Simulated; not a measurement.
# Ni2Yb2In4, PBE: a self-consistent calculation at fixed positions

Program: an electronic-structure code (development build), plane waves with its own PAW datasets. The cell matches entry 1537001 of the Crystallography Open Database, at 1.021 times its volume per atom.

## Input

Lengths are in Å, energies in eV and positions fractional. Keys for the starting density, mixing and convergence are left out.

```yaml
crystal:
  lattice:
    - [2.16856017, 5.20148294, 0.0]
    - [2.16856017, -5.20148294, 0.0]
    - [0.0, 0.0, -7.63454835]
  atoms:
    - { symbol: Ni, position: [0.78122, 0.21878, 0.75] }
    - { symbol: Ni, position: [0.21878, 0.78122, 0.25] }
    - { symbol: Yb, position: [0.06221, 0.93779, 0.75] }
    - { symbol: Yb, position: [0.93779, 0.06221, 0.25] }
    - { symbol: In, position: [0.35197, 0.64803, 0.94763] }
    - { symbol: In, position: [0.64803, 0.35197, 0.44763] }
    - { symbol: In, position: [0.64803, 0.35197, 0.05237] }
    - { symbol: In, position: [0.35197, 0.64803, 0.55237] }
kpoints:
  mp_grid: { grid: [5, 5, 3], shift: [0.5, 0.5, 0.5] }
magnetization:
  spin_polarized: true
scf:
  occupations: { method: fermi_dirac }
hamiltonian:
  pseudopotentials: { kind: paw }
  xc: pbe
basis:
  ecutwfc: 420
```

## Result

- Free energy: -61664.0876 eV per cell, -7708.0109 eV per atom (its zero depends on the PAW datasets)
- Energy extrapolated to zero smearing: -61663.9305 eV per cell
- Valence electrons: 136
- k-points at the start of the run: 18
- Spin: collinear, with every site's spin moment under 0.01 μB

Electrons near each atom are the smooth valence density's integral over a sphere (radii in Å: Ni 1.38, Yb 1.40, In 1.40). The spheres may overlap, only waves up to 11 Å⁻¹ are summed, and the values aren't ionic charges.

| Atom | Electrons |
|---|---|
| Ni 1 | 17.60 |
| Ni 2 | 17.60 |
| Yb 3 | 22.00 |
| Yb 4 | 22.00 |
| In 5 | 11.55 |
| In 6 | 11.55 |
| In 7 | 11.55 |
| In 8 | 11.55 |

Long-wave Fourier components of the smooth valence density, as its integral over the cell times exp(-iG·r), in electrons:

| h k l | d, Å | Re | Im |
|---|---|---|---|
| 1 -1 0 | 5.202 | -13.0 | 0.00 |
| 1 -1 1 | 4.299 | 3.42 | 0.00 |
| 1 -1 -1 | 4.299 | -3.42 | 0.00 |
| 1 0 0 | 4.003 | 18.6 | 0.00 |
| 0 1 0 | 4.003 | 18.6 | 0.00 |
| 0 0 2 | 3.817 | -38.6 | 0.00 |
| 0 1 1 | 3.545 | 6.22 | 0.00 |
| 0 1 -1 | 3.545 | -6.22 | 0.00 |
| 1 0 1 | 3.545 | -6.22 | 0.00 |
| 1 0 -1 | 3.545 | 6.22 | 0.00 |
| 1 -1 2 | 3.078 | -5.08 | 0.00 |
| 1 -1 -2 | 3.078 | -5.08 | 0.00 |
| 1 0 2 | 2.763 | -47.2 | 0.00 |
| 1 0 -2 | 2.763 | -47.2 | 0.00 |

This state isn't known to be the ground state.
